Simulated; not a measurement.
# Er2S4Li2, PBE +U: a self-consistent calculation at fixed positions

Program: an electronic-structure code (development build), plane waves with its own PAW datasets. The cell is a known structure type with other elements put in, at an estimated volume. It was generated, and needn't be a real material.

## Input

Lengths are in Å, energies in eV and positions fractional. Keys for the starting density, mixing and convergence are left out.

```yaml
crystal:
  lattice:
    - [0.0, 6.67570931, 0.0]
    - [3.8542243, 0.0, 0.0]
    - [0.0, -2.22523305, 6.44485944]
  atoms:
    - { symbol: Er, position: [0.0, 0.0, 0.0] }
    - { symbol: Er, position: [0.5, 0.5, 0.0] }
    - { symbol: S, position: [0.25749, 0.0, 0.77247] }
    - { symbol: S, position: [0.75749, 0.5, 0.77247] }
    - { symbol: S, position: [0.24251, 0.5, 0.22753] }
    - { symbol: S, position: [0.74251, 0.0, 0.22753] }
    - { symbol: Li, position: [0.0, 0.5, 0.5] }
    - { symbol: Li, position: [0.5, 0.0, 0.5] }
kpoints:
  mp_grid: { grid: [3, 5, 3], shift: [0.0, 0.0, 0.5] }
magnetization:
  spin_polarized: true
scf:
  occupations: { method: fermi_dirac }
hamiltonian:
  pseudopotentials: { kind: paw }
  xc: pbe
  hubbard:
    projectors: all-electron-ortho-atomic
    sites: [{ species: Er, l: f, u_eff: 3.17 }]
basis:
  ecutwfc: 420
```

## Result

- Free energy: -28205.3083 eV per cell, -3525.6635 eV per atom (its zero depends on the PAW datasets)
- Energy extrapolated to zero smearing: -28205.3066 eV per cell
- Valence electrons: 74
- k-points at the start of the run: 23 (the crystal's symmetry wasn't imposed)
- Spin: collinear
- Total spin moment of the cell: about 0.0 μB

Electrons near each atom are the smooth valence density's integral over a sphere (radii in Å: Er 1.40, S 1.32, Li 1.40). The spheres may overlap, only waves up to 11 Å⁻¹ are summed, and the values aren't ionic charges. The spin moments are the program's own, from other spheres that don't overlap.

| Atom | Electrons | Spin moment, μB |
|---|---|---|
| Er 1 | 19.92 | -2.93 |
| Er 2 | 19.92 | 2.93 |
| S 3 | 5.44 | 0.00 |
| S 4 | 5.44 | 0.00 |
| S 5 | 5.44 | 0.00 |
| S 6 | 5.44 | 0.00 |
| Li 7 | 2.40 | 0.00 |
| Li 8 | 2.40 | 0.00 |

Long-wave Fourier components of the smooth valence density, as its integral over the cell times exp(-iG·r), in electrons:

| h k l | d, Å | Re | Im |
|---|---|---|---|
| 0 0 1 | 6.445 | 36.9 | 0.00 |
| 1 1 0 | 3.289 | 26.0 | 0.00 |
| 1 -1 0 | 3.289 | 26.0 | 0.00 |
| 2 0 -1 | 3.289 | 26.0 | 0.00 |
| 0 0 2 | 3.222 | 22.2 | 0.00 |
| 1 1 -1 | 3.155 | 21.7 | 0.00 |
| 1 -1 -1 | 3.155 | 21.7 | 0.00 |
| 2 0 0 | 3.155 | 21.7 | 0.00 |
| 1 1 1 | 2.747 | 39.4 | 0.00 |
| 1 -1 1 | 2.747 | 39.4 | 0.00 |
| 2 0 -2 | 2.747 | 39.4 | 0.00 |
| 2 0 1 | 2.527 | 20.2 | 0.00 |
| 1 1 -2 | 2.527 | 20.2 | 0.00 |
| 1 -1 -2 | 2.527 | 20.2 | 0.00 |

This state isn't known to be the ground state. An open f shell has many self-consistent states, and a run often ends in a higher one.
